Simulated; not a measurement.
# Ga2PAsCo4, r2SCAN: a self-consistent calculation at fixed positions

Program: an electronic-structure code (development build), plane waves with its own PAW datasets. The cell is a crystal's, with a point defect. It was generated, and needn't be a real material.

## Input

Lengths are in Å, energies in eV and positions fractional. Keys for the starting density, mixing and convergence are left out.

```yaml
crystal:
  lattice:
    - [-3.003774, 0.098248, 2.949075]
    - [3.069668, -0.073846, 3.014969]
    - [-0.172095, 5.928096, 0.024402]
  atoms:
    - { symbol: Ga, position: [0.998579, 0.977747, 0.005711] }
    - { symbol: Ga, position: [0.461899, 0.518092, 0.503597] }
    - { symbol: P, position: [0.032494, 0.009714, 0.504336] }
    - { symbol: As, position: [0.493129, 0.508218, 0.993862] }
    - { symbol: Co, position: [0.988053, 0.479663, 0.286172] }
    - { symbol: Co, position: [0.530899, 0.027525, 0.744222] }
    - { symbol: Co, position: [0.972643, 0.486103, 0.755132] }
    - { symbol: Co, position: [0.52831, 0.058756, 0.25175] }
kpoints:
  mp_grid: { grid: [4, 4, 3], shift: [0.5, 0.0, 0.5] }
magnetization:
  spin_polarized: false
scf:
  occupations: { method: fermi_dirac, width: 0.0172 }
  lower_state_search: "off"
hamiltonian:
  pseudopotentials: { kind: paw }
  xc: r2scan
total_charge: -1
basis:
  ecutwfc: 500
```

## Result

- Free energy: -33713.3168 eV per cell, -4214.1646 eV per atom (its zero depends on the PAW datasets)
- Energy extrapolated to zero smearing: -33713.3112 eV per cell
- Valence electrons: 115
- k-points at the start of the run: 24
- Spin: not polarised

Electrons near each atom are the smooth valence density's integral over a sphere (radii in Å: Ga 1.40, P 1.39, As 1.40, Co 1.39). The spheres may overlap, only waves up to 11 Å⁻¹ are summed, and the values aren't ionic charges.

| Atom | Electrons |
|---|---|
| Ga 1 | 12.32 |
| Ga 2 | 12.42 |
| P 3 | 4.68 |
| As 4 | 14.28 |
| Co 5 | 16.86 |
| Co 6 | 16.87 |
| Co 7 | 16.93 |
| Co 8 | 16.83 |

Long-wave Fourier components of the smooth valence density, as its integral over the cell times exp(-iG·r), in electrons:

| h k l | d, Å | Re | Im |
|---|---|---|---|
| 0 0 1 | 5.921 | 5.69 | 0.85 |
| 0 1 0 | 4.300 | -10.1 | -7.81 |
| 1 0 0 | 4.205 | -8.53 | 5.43 |
| 0 1 -1 | 3.537 | 11.3 | 2.09 |
| 1 0 1 | 3.506 | 2.65 | 1.45 |
| 0 1 1 | 3.424 | 5.12 | 0.82 |
| 1 0 -1 | 3.356 | 5.59 | 2.75 |
| 1 -1 0 | 3.032 | -21.2 | 0.11 |
| 1 1 0 | 2.981 | -17.6 | 7.30 |
| 0 0 2 | 2.960 | -19.4 | 5.36 |
| 1 -1 1 | 2.764 | 10.4 | -3.40 |
| 1 1 1 | 2.673 | 13.4 | -0.14 |
| 1 1 -1 | 2.653 | 8.04 | 1.49 |
| 1 -1 -1 | 2.638 | 12.2 | -2.87 |

This state isn't known to be the ground state.
